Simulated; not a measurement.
# O4Ag4Ca4, a composed functional: a self-consistent calculation at fixed positions

Program: an electronic-structure code (development build), plane waves with its own PAW datasets. The cell is a known structure type with other elements put in, at an estimated volume. It was generated, and needn't be a real material.

## Input

Lengths are in Å, energies in eV and positions fractional. Keys for the starting density, mixing and convergence are left out.

```yaml
crystal:
  lattice:
    - [0.0, 0.0, 5.194817]
    - [4.718752, -4.718752, 2.597408]
    - [4.718752, 4.718752, -2.597408]
  atoms:
    - { symbol: O, position: [0.2469, 0.2065, 0.2065] }
    - { symbol: O, position: [0.5466, 0.2065, 0.7935] }
    - { symbol: O, position: [0.2469, 0.7935, 0.7935] }
    - { symbol: O, position: [0.9596, 0.7935, 0.2065] }
    - { symbol: Ag, position: [0.398, 0.204, 0.5] }
    - { symbol: Ag, position: [0.398, 0.5, 0.796] }
    - { symbol: Ag, position: [0.102, 0.796, 0.5] }
    - { symbol: Ag, position: [0.102, 0.5, 0.204] }
    - { symbol: Ca, position: [0.7413, 0.1771, 0.1771] }
    - { symbol: Ca, position: [0.0816, 0.1771, 0.8229] }
    - { symbol: Ca, position: [0.7413, 0.8229, 0.8229] }
    - { symbol: Ca, position: [0.4358, 0.8229, 0.1771] }
kpoints:
  mp_grid: { grid: [4, 3, 3], shift: [0.0, 0.5, 0.5] }
magnetization:
  spin_polarized: false
scf:
  occupations: { method: methfessel_paxton, width: 0.2199 }
  lower_state_search: "off"
hamiltonian:
  pseudopotentials: { kind: paw }
  xc: { exchange: r2scan, correlation: pbe }
basis:
  ecutwfc: 500
```

## Result

- Free energy: -39976.6258 eV per cell, -3331.3855 eV per atom (its zero depends on the PAW datasets)
- Energy extrapolated to zero smearing: -39976.6290 eV per cell
- Valence electrons: 140
- k-points at the start of the run: 14
- Spin: not polarised

Electrons near each atom are the smooth valence density's integral over a sphere (radii in Å: O 0.95, Ag 1.40, Ca 1.40). The spheres may overlap, only waves up to 11 Å⁻¹ are summed, and the values aren't ionic charges.

| Atom | Electrons |
|---|---|
| O 1 | 5.75 |
| O 2 | 5.75 |
| O 3 | 5.75 |
| O 4 | 5.75 |
| Ag 5 | 18.46 |
| Ag 6 | 18.46 |
| Ag 7 | 18.46 |
| Ag 8 | 18.46 |
| Ca 9 | 8.39 |
| Ca 10 | 8.39 |
| Ca 11 | 8.39 |
| Ca 12 | 8.39 |

Long-wave Fourier components of the smooth valence density, as its integral over the cell times exp(-iG·r), in electrons:

| h k l | d, Å | Re | Im |
|---|---|---|---|
| 0 1 0 | 6.673 | -3.69 | 0.00 |
| 0 0 1 | 6.673 | -3.69 | 0.00 |
| 0 1 1 | 4.719 | -10.7 | 0.00 |
| 0 1 -1 | 4.719 | -10.7 | 0.00 |
| 1 1 0 | 4.551 | -0.91 | 37.0 |
| 1 0 0 | 4.551 | -0.91 | -37.0 |
| 1 0 -1 | 4.551 | -0.91 | 37.0 |
| 1 1 -1 | 4.551 | -0.91 | -37.0 |
| 0 2 0 | 3.337 | -26.1 | 0.00 |
| 0 0 2 | 3.337 | -26.1 | 0.00 |
| 1 1 1 | 3.276 | -0.02 | 7.28 |
| 1 2 0 | 3.276 | -0.02 | 7.27 |
| 1 2 -1 | 3.276 | -0.02 | -7.28 |
| 1 -1 -1 | 3.276 | -0.02 | 7.28 |

This state isn't known to be the ground state.
